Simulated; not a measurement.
# BaIr2Ge2, PBE: a self-consistent calculation at fixed positions

Program: an electronic-structure code (development build), plane waves with its own PAW datasets. The cell is a known structure type with other elements put in, at an estimated volume. It was generated, and needn't be a real material.

## Input

Lengths are in Å, energies in eV and positions fractional. Keys for the starting density, mixing and convergence are left out.

```yaml
crystal:
  lattice:
    - [0.0, 4.403632, 0.0]
    - [4.403632, 0.0, 0.0]
    - [2.201816, 2.201816, -5.808013]
  atoms:
    - { symbol: Ba, position: [0.0, 0.0, 0.0] }
    - { symbol: Ir, position: [0.75, 0.25, 0.5] }
    - { symbol: Ir, position: [0.25, 0.75, 0.5] }
    - { symbol: Ge, position: [0.33842, 0.33842, 0.32316] }
    - { symbol: Ge, position: [0.66158, 0.66158, 0.67684] }
kpoints:
  mp_grid: { grid: [5, 5, 3], shift: [0.5, 0.5, 0.5] }
magnetization:
  spin_polarized: false
scf:
  occupations: { method: gaussian, width: 0.0403 }
  lower_state_search: "off"
hamiltonian:
  pseudopotentials: { kind: paw }
  xc: pbe
basis:
  ecutwfc: 420
```

## Result

- Free energy: -38412.5608 eV per cell, -7682.5122 eV per atom (its zero depends on the PAW datasets)
- Energy extrapolated to zero smearing: -38412.5583 eV per cell
- Valence electrons: 72
- k-points at the start of the run: 24
- Spin: not polarised

Electrons near each atom are the smooth valence density's integral over a sphere (radii in Å: Ba 1.40, Ir 1.40, Ge 1.40). The spheres may overlap, only waves up to 11 Å⁻¹ are summed, and the values aren't ionic charges.

| Atom | Electrons |
|---|---|
| Ba 1 | 7.38 |
| Ir 2 | 16.08 |
| Ir 3 | 16.08 |
| Ge 4 | 13.43 |
| Ge 5 | 13.43 |

Long-wave Fourier components of the smooth valence density, as the integral over the cell of the density times exp(-iG·r), in electrons:

| h k l | d, Å | Re | Im |
|---|---|---|---|
| 0 0 1 | 5.808 | -33.1 | 0.00 |
| 0 1 0 | 4.118 | -6.51 | 0.00 |
| 0 1 1 | 4.118 | -6.51 | 0.00 |
| 1 0 0 | 4.118 | -6.51 | 0.00 |
| 1 0 1 | 4.118 | -6.51 | 0.00 |
| 1 1 1 | 3.114 | 2.71 | 0.00 |
| 1 -1 0 | 3.114 | 2.71 | 0.00 |
| 0 1 2 | 2.908 | 22.0 | 0.00 |
| 0 1 -1 | 2.908 | 22.0 | 0.00 |
| 1 0 2 | 2.908 | 22.0 | 0.00 |
| 1 0 -1 | 2.908 | 22.0 | 0.00 |
| 0 0 2 | 2.904 | 10.6 | 0.00 |
| 1 1 0 | 2.744 | 12.9 | 0.00 |
| 1 1 2 | 2.744 | 12.9 | 0.00 |

This state isn't known to be the ground state.
